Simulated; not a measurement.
# ErSm2Co3Mg3, r2SCAN: a self-consistent calculation at fixed positions

Program: an electronic-structure code (development build), plane waves with its own PAW datasets. The cell is a crystal's, with a point defect. It was generated, and needn't be a real material.

## Input

Lengths are in Å, energies in eV and positions fractional. Keys for the starting density, mixing and convergence are left out.

```yaml
crystal:
  lattice:
    - [3.373929, 6.151531, -0.198979]
    - [-3.628376, 6.298436, -0.012997]
    - [-0.102454, -0.067419, 3.928548]
  atoms:
    - { symbol: Er, position: [0.415033, 0.591186, 0.010901] }
    - { symbol: Sm, position: [0.579433, 0.997756, 0.980473] }
    - { symbol: Sm, position: [0.001536, 0.418182, 0.992586] }
    - { symbol: Co, position: [0.988508, 0.014648, 0.000902] }
    - { symbol: Mg, position: [0.745507, 0.24337, 0.485471] }
    - { symbol: Mg, position: [0.25232, 0.00628, 0.479862] }
    - { symbol: Mg, position: [0.995185, 0.763253, 0.515467] }
    - { symbol: Co, position: [0.336784, 0.327548, 0.507695] }
    - { symbol: Co, position: [0.657606, 0.665361, 0.500617] }
kpoints:
  mp_grid: { grid: [3, 3, 5], shift: [0.0, 0.0, 0.5] }
magnetization:
  spin_polarized: false
scf:
  occupations: { method: fermi_dirac }
  lower_state_search: standard
hamiltonian:
  pseudopotentials: { kind: paw }
  xc: r2scan
basis:
  ecutwfc: 500
```

## Result

- Free energy: -49775.1757 eV per cell, -5530.5751 eV per atom (its zero depends on the PAW datasets)
- Energy extrapolated to zero smearing: -49774.7624 eV per cell
- Valence electrons: 135
- k-points at the start of the run: 23
- Spin: not polarised

Electrons near each atom are the smooth valence density's integral over a sphere (radii in Å: Er 1.40, Sm 1.40, Co 1.39, Mg 1.40). The spheres may overlap, only waves up to 11 Å⁻¹ are summed, and the values aren't ionic charges.

| Atom | Electrons |
|---|---|
| Er 1 | 20.03 |
| Sm 2 | 13.82 |
| Sm 3 | 13.80 |
| Co 4 | 16.63 |
| Mg 5 | 9.25 |
| Mg 6 | 9.25 |
| Mg 7 | 9.16 |
| Co 8 | 16.64 |
| Co 9 | 16.64 |

Long-wave Fourier components of the smooth valence density, as its integral over the cell times exp(-iG·r), in electrons:

| h k l | d, Å | Re | Im |
|---|---|---|---|
| 1 1 0 | 6.218 | 5.49 | -1.29 |
| 0 1 0 | 6.208 | -4.20 | 1.97 |
| 1 0 0 | 5.985 | -7.60 | -2.50 |
| 0 0 1 | 3.923 | 0.34 | 0.38 |
| 1 2 0 | 3.634 | 16.8 | 8.51 |
| 2 1 0 | 3.501 | 15.3 | -2.50 |
| 1 -1 0 | 3.495 | 23.9 | 11.1 |
| 1 0 -1 | 3.380 | 9.29 | -3.11 |
| 1 1 -1 | 3.373 | 20.0 | 2.45 |
| 0 1 1 | 3.362 | 6.03 | 3.54 |
| 0 1 -1 | 3.272 | 6.27 | 2.85 |
| 1 1 1 | 3.265 | 14.9 | -4.51 |
| 1 0 1 | 3.190 | 7.39 | -1.82 |
| 2 2 0 | 3.109 | 16.4 | -0.03 |

This state isn't known to be the ground state.
